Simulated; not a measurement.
# SrF3Co, PBE +U: a self-consistent calculation at fixed positions

Program: an electronic-structure code (development build), plane waves with its own PAW datasets. The cell is a crystal's, with a point defect. It was generated, and needn't be a real material.

## Input

Lengths are in Å, energies in eV and positions fractional. Keys for the starting density, mixing and convergence are left out.

```yaml
crystal:
  lattice:
    - [3.997237, 0.01474, 0.000373]
    - [0.01474, 4.014968, 0.01091]
    - [0.000373, 0.01091, 4.025713]
  atoms:
    - { symbol: Sr, position: [0.931699, 0.014628, 0.018965] }
    - { symbol: F, position: [0.970198, 0.579524, 0.516164] }
    - { symbol: F, position: [0.524482, 0.018952, 0.483209] }
    - { symbol: F, position: [0.479909, 0.500764, 0.004279] }
    - { symbol: Co, position: [0.487967, 0.473131, 0.470986] }
kpoints:
  mp_grid: { grid: [5, 5, 5], shift: [0.5, 0.0, 0.5] }
magnetization:
  spin_polarized: true
scf:
  occupations: { method: fermi_dirac, width: 0.016 }
hamiltonian:
  pseudopotentials: { kind: paw }
  xc: pbe
  hubbard:
    projectors: all-electron-ortho-atomic
    sites: [{ species: Co, l: d, u_eff: 2.68 }]
basis:
  ecutwfc: 420
```

## Result

- Free energy: -11097.3783 eV per cell, -2219.4757 eV per atom (its zero depends on the PAW datasets)
- Energy extrapolated to zero smearing: -11097.3783 eV per cell
- Valence electrons: 48
- k-points at the start of the run: 63
- Spin: collinear
- Total spin moment of the cell: about 2.0 μB

Electrons near each atom are the smooth valence density's integral over a sphere (radii in Å: Sr 1.40, F 0.96, Co 1.39). The spheres may overlap, only waves up to 11 Å⁻¹ are summed, and the values aren't ionic charges. The spin moments are the program's own, from other spheres that don't overlap.

| Atom | Electrons | Spin moment, μB |
|---|---|---|
| Sr 1 | 7.97 | 0.00 |
| F 2 | 6.74 | 0.04 |
| F 3 | 6.78 | 0.03 |
| F 4 | 6.76 | 0.03 |
| Co 5 | 17.27 | 1.68 |

Eigenvalues of the Hubbard occupation matrices (spin up; spin down):

- Co 5 3d: 0.98 0.98 0.98 0.98 0.99; 0.06 0.07 0.96 0.97 0.97

Long-wave Fourier components of the smooth valence density, as its integral over the cell times exp(-iG·r), in electrons:

| h k l | d, Å | Re | Im |
|---|---|---|---|
| 0 0 1 | 4.026 | -14.1 | -3.51 |
| 0 1 0 | 4.015 | -13.4 | -0.70 |
| 1 0 0 | 3.997 | -14.8 | 2.80 |
| 0 1 1 | 2.850 | 9.57 | 0.56 |
| 1 1 0 | 2.843 | 11.2 | 8.22 |
| 1 0 1 | 2.837 | 10.8 | 3.25 |
| 1 0 -1 | 2.836 | 10.7 | -2.76 |
| 0 1 -1 | 2.835 | 11.1 | -1.04 |
| 1 -1 0 | 2.822 | 11.9 | -1.50 |
| 1 1 1 | 2.327 | 6.60 | -6.07 |
| 1 1 -1 | 2.318 | 5.35 | -1.29 |
| 1 -1 -1 | 2.315 | 4.43 | 8.23 |
| 1 -1 1 | 2.307 | 5.05 | 3.62 |
| 0 0 2 | 2.013 | 23.2 | 2.78 |

This state isn't known to be the ground state.
